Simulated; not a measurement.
# Pt5Sr, r2SCAN: a self-consistent calculation at fixed positions

Program: an electronic-structure code (development build), plane waves with its own PAW datasets. The cell is strained, with displaced atoms. It was generated, and needn't be a real material.

## Input

Lengths are in Å, energies in eV and positions fractional. Keys for the starting density, mixing and convergence are left out.

```yaml
crystal:
  lattice:
    - [5.354851, 0.024279, -0.095328]
    - [-2.6564, 4.632624, 0.113331]
    - [-0.077082, 0.061312, 4.389933]
  atoms:
    - { symbol: Pt, position: [0.48953, 0.972302, 0.485411] }
    - { symbol: Pt, position: [0.462666, 0.491995, 0.540749] }
    - { symbol: Pt, position: [0.957279, 0.428248, 0.496244] }
    - { symbol: Pt, position: [0.337474, 0.6727, 0.993128] }
    - { symbol: Pt, position: [0.66953, 0.337774, 0.954366] }
    - { symbol: Sr, position: [0.970073, 0.968482, 0.962508] }
kpoints:
  mp_grid: { grid: [4, 4, 4], shift: [0.5, 0.0, 0.0] }
magnetization:
  spin_polarized: false
scf:
  occupations: { method: fermi_dirac }
  lower_state_search: "off"
hamiltonian:
  pseudopotentials: { kind: paw }
  xc: r2scan
basis:
  ecutwfc: 500
```

## Result

- Free energy: -66241.0088 eV per cell, -11040.1681 eV per atom (its zero depends on the PAW datasets)
- Energy extrapolated to zero smearing: -66240.9358 eV per cell
- Valence electrons: 100
- k-points at the start of the run: 32
- Spin: not polarised

Electrons near each atom are the smooth valence density's integral over a sphere (radii in Å: Pt 1.40, Sr 1.40). The spheres may overlap, only waves up to 11 Å⁻¹ are summed, and the values aren't ionic charges.

| Atom | Electrons |
|---|---|
| Pt 1 | 17.26 |
| Pt 2 | 17.35 |
| Pt 3 | 17.25 |
| Pt 4 | 17.21 |
| Pt 5 | 17.27 |
| Sr 6 | 8.14 |

Long-wave Fourier components of the smooth valence density, as its integral over the cell times exp(-iG·r), in electrons:

| h k l | d, Å | Re | Im |
|---|---|---|---|
| 1 0 0 | 4.657 | -22.3 | 1.13 |
| 0 1 0 | 4.643 | -20.7 | -2.68 |
| 1 -1 0 | 4.618 | -21.9 | 6.58 |
| 0 0 1 | 4.386 | -7.54 | 8.10 |
| 1 -1 -1 | 3.254 | 3.28 | -8.76 |
| 0 1 1 | 3.235 | 6.13 | 0.85 |
| 1 0 -1 | 3.220 | 6.56 | 3.80 |
| 1 0 1 | 3.167 | 2.51 | -1.69 |
| 0 1 -1 | 3.144 | 1.34 | 9.69 |
| 1 -1 1 | 3.111 | 7.11 | -1.62 |
| 1 1 0 | 2.691 | 15.5 | -5.65 |
| 2 -1 0 | 2.676 | 14.2 | -4.75 |
| 1 -2 0 | 2.668 | 11.9 | -4.22 |
| 2 0 0 | 2.329 | 17.1 | 10.4 |

This state isn't known to be the ground state.
